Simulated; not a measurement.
# Mg2Fe4O8, RPBE +U: a self-consistent calculation at fixed positions

Program: an electronic-structure code (development build), plane waves with its own PAW datasets. The cell is strained, with displaced atoms. It was generated, and needn't be a real material.

## Input

Lengths are in Å, energies in eV and positions fractional. Keys for the starting density, mixing and convergence are left out.

```yaml
crystal:
  lattice:
    - [0.115877, 4.251914, 4.241806]
    - [4.230266, 0.050439, 4.307244]
    - [4.326479, 4.413564, -0.045773]
  atoms:
    - { symbol: Mg, position: [0.015816, 0.991596, 0.022125] }
    - { symbol: Mg, position: [0.250817, 0.24608, 0.222228] }
    - { symbol: Fe, position: [0.638397, 0.59872, 0.612449], spin: 4.0 }
    - { symbol: Fe, position: [0.101064, 0.627091, 0.610438], spin: 4.0 }
    - { symbol: Fe, position: [0.645581, 0.600482, 0.110611], spin: 4.0 }
    - { symbol: Fe, position: [0.662608, 0.105128, 0.63194], spin: 4.0 }
    - { symbol: O, position: [0.402452, 0.350657, 0.362963] }
    - { symbol: O, position: [0.376211, 0.886443, 0.871968] }
    - { symbol: O, position: [0.402743, 0.360129, 0.888592] }
    - { symbol: O, position: [0.880179, 0.363727, 0.852401] }
    - { symbol: O, position: [0.883536, 0.357371, 0.391982] }
    - { symbol: O, position: [0.845649, 0.861522, 0.8972] }
    - { symbol: O, position: [0.370609, 0.862981, 0.383566] }
    - { symbol: O, position: [0.878797, 0.892503, 0.385832] }
kpoints:
  mp_grid: { grid: [4, 4, 4], shift: [0.5, 0.5, 0.0] }
magnetization:
  spin_polarized: true
scf:
  occupations: { method: fermi_dirac, width: 0.1409 }
hamiltonian:
  pseudopotentials: { kind: paw }
  xc: rpbe
  hubbard:
    projectors: all-electron-ortho-atomic
    sites: [{ species: Fe, l: d, u: 4.67, j: 0.71 }]
basis:
  ecutwfc: 420
```

## Result

- Free energy: -26341.1931 eV per cell, -1881.5138 eV per atom (its zero depends on the PAW datasets)
- Energy extrapolated to zero smearing: -26341.1879 eV per cell
- Valence electrons: 132
- k-points at the start of the run: 32
- Spin: collinear
- Total spin moment of the cell: about 20.0 μB

Electrons near each atom are the smooth valence density's integral over a sphere (radii in Å: Mg 1.40, Fe 1.40, O 0.95). The spheres may overlap, only waves up to 11 Å⁻¹ are summed, and the values aren't ionic charges. The spin moments are the program's own, from other spheres that don't overlap.

| Atom | Electrons | Spin moment, μB |
|---|---|---|
| Mg 1 | 10.55 | 0.01 |
| Mg 2 | 10.92 | 0.01 |
| Fe 3 | 15.37 | 3.85 |
| Fe 4 | 15.32 | 3.78 |
| Fe 5 | 15.26 | 3.87 |
| Fe 6 | 15.59 | 3.86 |
| O 7 | 5.63 | 0.36 |
| O 8 | 5.71 | 0.30 |
| O 9 | 5.74 | 0.30 |
| O 10 | 5.74 | 0.31 |
| O 11 | 5.79 | 0.29 |
| O 12 | 5.71 | 0.36 |
| O 13 | 5.66 | 0.34 |
| O 14 | 5.79 | 0.32 |

Long-wave Fourier components of the smooth valence density, as its integral over the cell times exp(-iG·r), in electrons:

| h k l | d, Å | Re | Im |
|---|---|---|---|
| 0 0 1 | 5.051 | -10.1 | 9.75 |
| 1 1 1 | 4.982 | -12.0 | -12.4 |
| 0 1 0 | 4.901 | -10.3 | 7.57 |
| 1 0 0 | 4.803 | -6.44 | 16.7 |
| 1 0 1 | 4.302 | -9.25 | -2.92 |
| 1 1 0 | 4.296 | 1.49 | -0.91 |
| 0 1 1 | 4.216 | -0.26 | -2.20 |
| 1 1 2 | 3.089 | 13.4 | -1.00 |
| 0 1 -1 | 3.080 | 14.1 | -1.47 |
| 1 2 1 | 3.018 | 14.2 | -3.00 |
| 2 1 1 | 3.001 | 13.7 | -11.7 |
| 1 0 -1 | 3.001 | 13.5 | -3.21 |
| 1 -1 0 | 2.939 | 13.7 | -5.68 |
| 1 0 2 | 2.644 | 22.1 | 14.2 |

A later search on this cell and these settings reached a state 1.4 meV per atom lower, so the state above isn't the ground state.
